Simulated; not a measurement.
# In3Yb2P2, PBE: a self-consistent calculation at fixed positions

Program: an electronic-structure code (development build), plane waves with its own PAW datasets. The cell is a stack of two films. It was generated, and needn't be a real material.

## Input

Lengths are in Å, energies in eV and positions fractional. Keys for the starting density, mixing and convergence are left out.

```yaml
crystal:
  lattice:
    - [4.254289, 0.008234, 0.006424]
    - [-1.845304, -3.594872, -0.043367]
    - [0.028288, 0.19887, 17.974411]
  atoms:
    - { symbol: In, position: [0.193502, 0.0457, 0.115029] }
    - { symbol: In, position: [0.752599, 0.442127, 0.304879] }
    - { symbol: In, position: [0.307028, 0.92695, 0.51874] }
    - { symbol: Yb, position: [0.620637, 0.904936, 0.674019] }
    - { symbol: Yb, position: [0.331655, 0.291377, 0.84861] }
    - { symbol: P, position: [0.935468, 0.577198, 0.767422] }
    - { symbol: P, position: [0.671033, 0.98122, 0.940773] }
kpoints:
  mp_grid: { grid: [5, 5, 1], shift: [0.5, 0.0, 0.0] }
magnetization:
  spin_polarized: false
scf:
  occupations: { method: fermi_dirac }
  lower_state_search: "off"
hamiltonian:
  pseudopotentials: { kind: paw }
  xc: pbe
basis:
  ecutwfc: 420
```

## Result

- Free energy: -45895.1240 eV per cell, -6556.4463 eV per atom (its zero depends on the PAW datasets)
- Energy extrapolated to zero smearing: -45894.9367 eV per cell
- Valence electrons: 97
- k-points at the start of the run: 13
- Spin: not polarised

Electrons near each atom are the smooth valence density's integral over a sphere (radii in Å: In 1.40, Yb 1.40, P 1.39). The spheres may overlap, only waves up to 11 Å⁻¹ are summed, and the values aren't ionic charges.

| Atom | Electrons |
|---|---|
| In 1 | 11.17 |
| In 2 | 11.19 |
| In 3 | 11.25 |
| Yb 4 | 21.95 |
| Yb 5 | 21.98 |
| P 6 | 4.50 |
| P 7 | 4.08 |

Long-wave Fourier components of the smooth valence density, as its integral over the cell times exp(-iG·r), in electrons:

| h k l | d, Å | Re | Im |
|---|---|---|---|
| 0 0 1 | 17.971 | 0.56 | 28.0 |
| 0 0 2 | 8.986 | -17.6 | -0.01 |
| 0 0 3 | 5.990 | -5.95 | 3.25 |
| 0 0 4 | 4.493 | -17.5 | -8.26 |
| 1 0 0 | 3.781 | -21.0 | -7.75 |
| 1 0 -1 | 3.705 | 1.67 | 5.86 |
| 1 0 1 | 3.694 | 9.00 | -33.3 |
| 0 0 5 | 3.594 | -34.3 | -16.4 |
| 0 1 0 | 3.591 | 18.4 | -7.43 |
| 0 1 -1 | 3.536 | -5.24 | -29.8 |
| 1 -1 0 | 3.536 | 6.71 | -7.24 |
| 0 1 1 | 3.506 | -7.27 | -7.73 |
| 1 0 -2 | 3.494 | -3.24 | -16.6 |
| 1 -1 1 | 3.479 | -0.12 | 2.16 |

This state isn't known to be the ground state.
